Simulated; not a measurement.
# WBa3O6, PBE: a self-consistent calculation at fixed positions

Program: an electronic-structure code (development build), plane waves with its own PAW datasets. The cell is a known structure type with other elements put in, then strained and with its atoms displaced. It was generated, and needn't be a real material.

## Input

Lengths are in Å, energies in eV and positions fractional. Keys for the starting density, mixing and convergence are left out.

```yaml
crystal:
  lattice:
    - [0.016158, 4.19605, 4.293722]
    - [4.196011, 0.065115, 4.244765]
    - [4.254635, 4.205717, 0.006491]
  atoms:
    - { symbol: W, position: [0.005127, 0.989933, 0.994567] }
    - { symbol: Ba, position: [0.243599, 0.234521, 0.268037] }
    - { symbol: Ba, position: [0.763436, 0.744387, 0.759085] }
    - { symbol: Ba, position: [0.525734, 0.494149, 0.50866] }
    - { symbol: O, position: [0.78727, 0.201095, 0.232014] }
    - { symbol: O, position: [0.227764, 0.774593, 0.221225] }
    - { symbol: O, position: [0.215773, 0.786812, 0.769471] }
    - { symbol: O, position: [0.786315, 0.217585, 0.765648] }
    - { symbol: O, position: [0.22104, 0.229699, 0.782711] }
    - { symbol: O, position: [0.781792, 0.779227, 0.232469] }
kpoints:
  mp_grid: { grid: [4, 4, 4], shift: [0.5, 0.5, 0.5] }
magnetization:
  spin_polarized: false
scf:
  occupations: { method: cold, width: 0.1256 }
  lower_state_search: "off"
hamiltonian:
  pseudopotentials: { kind: paw }
  xc: pbe
total_charge: -1
basis:
  ecutwfc: 420
```

## Result

- Free energy: -31633.0738 eV per cell, -3163.3074 eV per atom (its zero depends on the PAW datasets)
- Energy extrapolated to zero smearing: -31633.0702 eV per cell
- Valence electrons: 81
- k-points at the start of the run: 32
- Spin: not polarised

Electrons near each atom are the smooth valence density's integral over a sphere (radii in Å: W 1.40, Ba 1.40, O 0.95). The spheres may overlap, only waves up to 11 Å⁻¹ are summed, and the values aren't ionic charges.

| Atom | Electrons |
|---|---|
| W 1 | 14.31 |
| Ba 2 | 7.42 |
| Ba 3 | 7.41 |
| Ba 4 | 7.95 |
| O 5 | 5.80 |
| O 6 | 5.80 |
| O 7 | 5.87 |
| O 8 | 5.88 |
| O 9 | 5.76 |
| O 10 | 5.84 |

Long-wave Fourier components of the smooth valence density, as its integral over the cell times exp(-iG·r), in electrons:

| h k l | d, Å | Re | Im |
|---|---|---|---|
| 1 1 1 | 4.903 | 8.60 | 1.67 |
| 0 0 1 | 4.893 | 8.11 | 0.67 |
| 1 0 0 | 4.877 | 11.4 | 0.54 |
| 0 1 0 | 4.802 | 10.9 | 0.52 |
| 1 1 0 | 4.266 | 15.7 | -0.46 |
| 0 1 1 | 4.217 | 15.7 | 0.61 |
| 1 0 1 | 4.168 | 15.4 | -0.73 |
| 1 0 -1 | 3.014 | 9.55 | -1.52 |
| 2 1 1 | 3.001 | 9.35 | -0.25 |
| 1 1 2 | 2.991 | 8.88 | -2.89 |
| 1 2 1 | 2.984 | 9.62 | 1.46 |
| 0 1 -1 | 2.961 | 8.87 | 1.87 |
| 1 -1 0 | 2.938 | 9.55 | -0.77 |
| 2 1 0 | 2.576 | 1.63 | 0.83 |

This state isn't known to be the ground state.
